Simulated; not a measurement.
# Sb2Ag2Mg2, a composed functional: a self-consistent calculation at fixed positions

Program: an electronic-structure code (development build), plane waves with its own PAW datasets. The cell is a slab in vacuum. It was generated, and needn't be a real material.

## Input

Lengths are in Å, energies in eV and positions fractional. Keys for the starting density, mixing and convergence are left out.

```yaml
crystal:
  lattice:
    - [4.413098, 0.0, 0.0]
    - [0.017975, 6.867254, 0.0]
    - [0.0, 0.0, 13.885439]
  atoms:
    - { symbol: Sb, position: [0.254632, 0.732881, 0.086489] }
    - { symbol: Sb, position: [0.698665, 0.242374, 0.241868] }
    - { symbol: Ag, position: [0.242956, 0.012177, 0.239123] }
    - { symbol: Ag, position: [0.755187, 0.004747, 0.07581] }
    - { symbol: Mg, position: [0.261506, 0.322517, 0.068621] }
    - { symbol: Mg, position: [0.6919, 0.64783, 0.234231] }
kpoints:
  mp_grid: { grid: [4, 3, 1], shift: [0.0, 0.5, 0.0] }
magnetization:
  spin_polarized: false
scf:
  occupations: { method: fermi_dirac }
  lower_state_search: "off"
hamiltonian:
  pseudopotentials: { kind: paw }
  xc: { exchange: { b88: 0.56, rpbe: 0.44 }, correlation: pbe }
basis:
  ecutwfc: 420
```

## Result

- Free energy: -32059.8802 eV per cell, -5343.3134 eV per atom (its zero depends on the PAW datasets)
- Energy extrapolated to zero smearing: -32059.8492 eV per cell
- Valence electrons: 88
- k-points at the start of the run: 7
- Spin: not polarised

Electrons near each atom are the smooth valence density's integral over a sphere (radii in Å: Sb 1.40, Ag 1.40, Mg 1.40). The spheres may overlap, only waves up to 11 Å⁻¹ are summed, and the values aren't ionic charges.

| Atom | Electrons |
|---|---|
| Sb 1 | 13.12 |
| Sb 2 | 13.16 |
| Ag 3 | 18.09 |
| Ag 4 | 17.99 |
| Mg 5 | 8.70 |
| Mg 6 | 8.75 |

Long-wave Fourier components of the smooth valence density, as the integral over the cell of the density times exp(-iG·r), in electrons:

| h k l | d, Å | Re | Im |
|---|---|---|---|
| 0 0 1 | 13.885 | 40.8 | -62.9 |
| 0 0 2 | 6.943 | -17.3 | -38.6 |
| 0 1 0 | 6.867 | 24.6 | -2.80 |
| 0 1 1 | 6.156 | 6.88 | -14.3 |
| 0 1 -1 | 6.156 | 15.3 | 21.3 |
| 0 1 2 | 4.882 | -0.73 | -3.26 |
| 0 1 -2 | 4.882 | -9.62 | 17.4 |
| 0 0 3 | 4.628 | -3.84 | -0.40 |
| 1 0 0 | 4.413 | -6.28 | -1.10 |
| 1 0 1 | 4.206 | -0.15 | 2.96 |
| 1 0 -1 | 4.206 | -1.45 | -8.88 |
| 0 1 3 | 3.838 | 8.54 | -2.33 |
| 0 1 -3 | 3.838 | -9.36 | -2.90 |
| 1 0 2 | 3.724 | 2.35 | -2.83 |

This state isn't known to be the ground state.
